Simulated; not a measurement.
# NiLi2F2, r2SCAN with spin-orbit coupling: a self-consistent calculation at fixed positions

Program: an electronic-structure code (development build), plane waves with its own PAW datasets. The cell is a known structure type with other elements put in, at an estimated volume. It was generated, and needn't be a real material.

## Input

Lengths are in Å, energies in eV and positions fractional. Keys for the starting density, mixing and convergence are left out.

```yaml
crystal:
  lattice:
    - [0.0, 2.983075, 0.0]
    - [4.017866, 0.0, 0.0]
    - [2.008933, 1.491538, -4.844411]
  atoms:
    - { symbol: Ni, position: [0.0, 0.5, 0.0], spin: 2, spin_axis: [0.36845, 0.27356, -0.88849] }
    - { symbol: Li, position: [0.293, 0.793, 0.414] }
    - { symbol: Li, position: [0.707, 0.207, 0.586] }
    - { symbol: F, position: [0.356, 0.356, 0.288] }
    - { symbol: F, position: [0.644, 0.644, 0.712] }
kpoints:
  mp_grid: { grid: [6, 5, 4], shift: [0.5, 0.0, 0.0] }
magnetization:
  noncollinear: true
  spin_orbit: true
scf:
  occupations: { method: cold, width: 0.0199 }
hamiltonian:
  pseudopotentials: { kind: paw_fr }
  xc: r2scan
basis:
  ecutwfc: 500
```

## Result

- Free energy: -7875.1080 eV per cell, -1575.0216 eV per atom (its zero depends on the PAW datasets)
- Energy extrapolated to zero smearing: -7875.1080 eV per cell
- Valence electrons: 38
- k-points at the start of the run: 60
- Spin: spinor wavefunctions
- Total spin moment of the cell: about (0.5, 0.3, -1.1) μB

Electrons near each atom are the smooth valence density's integral over a sphere (radii in Å: Ni 1.38, Li 1.40, F 0.96). The spheres may overlap, only waves up to 11 Å⁻¹ are summed, and the values aren't ionic charges. The spin moments are the program's own, under a smooth weight round each atom that overlaps its neighbours', so an atom can show some of a neighbour's spin and they needn't add up to the total.

| Atom | Electrons | Spin moment (x, y, z), μB |
|---|---|---|
| Ni 1 | 17.47 | 0.41, 0.31, -1.00 |
| Li 2 | 2.98 | 0.01, 0.00, -0.01 |
| Li 3 | 2.98 | 0.01, 0.00, -0.01 |
| F 4 | 6.78 | 0.05, 0.04, -0.11 |
| F 5 | 6.78 | 0.05, 0.04, -0.11 |

Long-wave Fourier components of the smooth valence density, as its integral over the cell times exp(-iG·r), in electrons:

| h k l | d, Å | Re | Im |
|---|---|---|---|
| 0 0 1 | 4.844 | 9.16 | 0.00 |
| 0 1 0 | 3.711 | -20.9 | 0.00 |
| 0 1 1 | 3.711 | -20.9 | 0.00 |
| 1 0 1 | 2.851 | 5.87 | 0.00 |
| 1 0 0 | 2.851 | 5.87 | 0.00 |
| 0 1 2 | 2.517 | -5.75 | 0.00 |
| 0 1 -1 | 2.517 | -5.76 | 0.00 |
| 0 0 2 | 2.422 | 5.34 | 0.00 |
| 1 1 1 | 2.395 | -5.83 | 0.00 |
| 1 -1 0 | 2.395 | -5.83 | 0.00 |
| 1 0 2 | 2.191 | 21.8 | 0.00 |
| 1 0 -1 | 2.191 | 21.8 | 0.00 |
| 1 1 2 | 2.147 | -10.6 | 0.00 |
| 1 -1 1 | 2.147 | -10.6 | 0.00 |

This state isn't known to be the ground state.
